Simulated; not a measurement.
# S2Ru2, LDA: a self-consistent calculation at fixed positions

Program: an electronic-structure code (development build), plane waves with its own PAW datasets. The cell is a known structure type with other elements put in, at an estimated volume. It was generated, and needn't be a real material.

## Input

Lengths are in Å, energies in eV and positions fractional. Keys for the starting density, mixing and convergence are left out.

```yaml
crystal:
  lattice:
    - [1.73483968, 3.00482723, 0.0]
    - [-1.73483968, 3.00482723, 0.0]
    - [0.0, 0.0, 5.25680127]
  atoms:
    - { symbol: S, position: [0.3333, 0.3334, 0.25] }
    - { symbol: S, position: [0.6666, 0.6667, 0.75] }
    - { symbol: Ru, position: [0.0, 0.0, 0.0] }
    - { symbol: Ru, position: [0.0, 0.0, 0.5] }
kpoints:
  mp_grid: { grid: [6, 6, 4], shift: [0.0, 0.0, 0.5] }
magnetization:
  spin_polarized: false
scf:
  occupations: { method: fermi_dirac, width: 0.0295 }
  lower_state_search: "off"
hamiltonian:
  pseudopotentials: { kind: paw }
  xc: lda
basis:
  ecutwfc: 420
```

## Result

- Free energy: -13256.4378 eV per cell, -3314.1094 eV per atom (its zero depends on the PAW datasets)
- Energy extrapolated to zero smearing: -13256.4359 eV per cell
- Valence electrons: 44
- k-points at the start of the run: 26
- Spin: not polarised

Electrons near each atom are the smooth valence density's integral over a sphere (radii in Å: S 1.32, Ru 1.40). The spheres may overlap, only waves up to 11 Å⁻¹ are summed, and the values aren't ionic charges.

| Atom | Electrons |
|---|---|
| S 1 | 5.79 |
| S 2 | 5.79 |
| Ru 3 | 15.61 |
| Ru 4 | 15.61 |

Long-wave Fourier components of the smooth valence density, as its integral over the cell times exp(-iG·r), in electrons:

| h k l | d, Å | Re | Im |
|---|---|---|---|
| 0 1 0 | 3.005 | 16.8 | 0.00 |
| 1 0 0 | 3.005 | 16.8 | 0.00 |
| 1 1 0 | 3.005 | 16.8 | 0.00 |
| 0 0 2 | 2.628 | 13.0 | 0.00 |
| 0 1 1 | 2.609 | -3.34 | 0.00 |
| 0 1 -1 | 2.609 | 3.34 | 0.00 |
| 1 0 1 | 2.609 | -3.34 | 0.00 |
| 1 0 -1 | 2.609 | 3.34 | 0.00 |
| 1 1 1 | 2.609 | 3.34 | 0.00 |
| 1 1 -1 | 2.609 | -3.34 | 0.00 |
| 0 1 2 | 1.978 | 12.1 | 0.00 |
| 0 1 -2 | 1.978 | 12.1 | 0.00 |
| 1 0 2 | 1.978 | 12.1 | 0.00 |
| 1 0 -2 | 1.978 | 12.1 | 0.00 |

This state isn't known to be the ground state.
